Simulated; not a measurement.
# Au2Se2Pr2, PBEsol: a self-consistent calculation at fixed positions

Program: an electronic-structure code (development build), plane waves with its own PAW datasets. The cell is a known structure type with other elements put in, at an estimated volume. It was generated, and needn't be a real material.

## Input

Lengths are in Å, energies in eV and positions fractional. Keys for the starting density, mixing and convergence are left out.

```yaml
crystal:
  lattice:
    - [4.211467, 0.0, 0.0]
    - [0.0, 4.211467, 0.0]
    - [0.0, 0.0, 7.362177]
  atoms:
    - { symbol: Au, position: [0.75, 0.25, 0.0] }
    - { symbol: Au, position: [0.25, 0.75, 0.0] }
    - { symbol: Se, position: [0.25, 0.25, 0.6496] }
    - { symbol: Se, position: [0.75, 0.75, 0.3504] }
    - { symbol: Pr, position: [0.25, 0.25, 0.23031] }
    - { symbol: Pr, position: [0.75, 0.75, 0.76969] }
kpoints:
  mp_grid: { grid: [4, 4, 3], shift: [0.5, 0.5, 0.5] }
magnetization:
  spin_polarized: false
scf:
  occupations: { method: fermi_dirac }
  lower_state_search: "off"
hamiltonian:
  pseudopotentials: { kind: paw }
  xc: pbesol
total_charge: 2
basis:
  ecutwfc: 420
```

## Result

- Free energy: -50579.2764 eV per cell, -8429.8794 eV per atom (its zero depends on the PAW datasets)
- Energy extrapolated to zero smearing: -50578.9573 eV per cell
- Valence electrons: 94
- k-points at the start of the run: 6
- Spin: not polarised

Electrons near each atom are the smooth valence density's integral over a sphere (radii in Å: Au 1.40, Se 1.40, Pr 1.40). The spheres may overlap, only waves up to 11 Å⁻¹ are summed, and the values aren't ionic charges.

| Atom | Electrons |
|---|---|
| Au 1 | 17.98 |
| Au 2 | 17.98 |
| Se 3 | 14.77 |
| Se 4 | 14.77 |
| Pr 5 | 10.45 |
| Pr 6 | 10.45 |

Long-wave Fourier components of the smooth valence density, as its integral over the cell times exp(-iG·r), in electrons:

| h k l | d, Å | Re | Im |
|---|---|---|---|
| 0 0 1 | 7.362 | 19.9 | 0.00 |
| 0 0 2 | 3.681 | 6.00 | 0.00 |
| 0 1 1 | 3.656 | 5.64 | 0.00 |
| 0 1 -1 | 3.656 | -5.64 | 0.00 |
| 1 0 1 | 3.656 | 5.64 | 0.00 |
| 1 0 -1 | 3.656 | -5.64 | 0.00 |
| 1 1 0 | 2.978 | -9.27 | 0.00 |
| 1 -1 0 | 2.978 | 9.27 | 0.00 |
| 0 1 2 | 2.772 | -22.1 | 0.00 |
| 0 1 -2 | 2.772 | 22.1 | 0.00 |
| 1 0 2 | 2.772 | -22.1 | 0.00 |
| 1 0 -2 | 2.772 | 22.1 | 0.00 |
| 1 1 1 | 2.761 | 32.3 | 0.00 |
| 1 1 -1 | 2.761 | 32.3 | 0.00 |

This state isn't known to be the ground state.
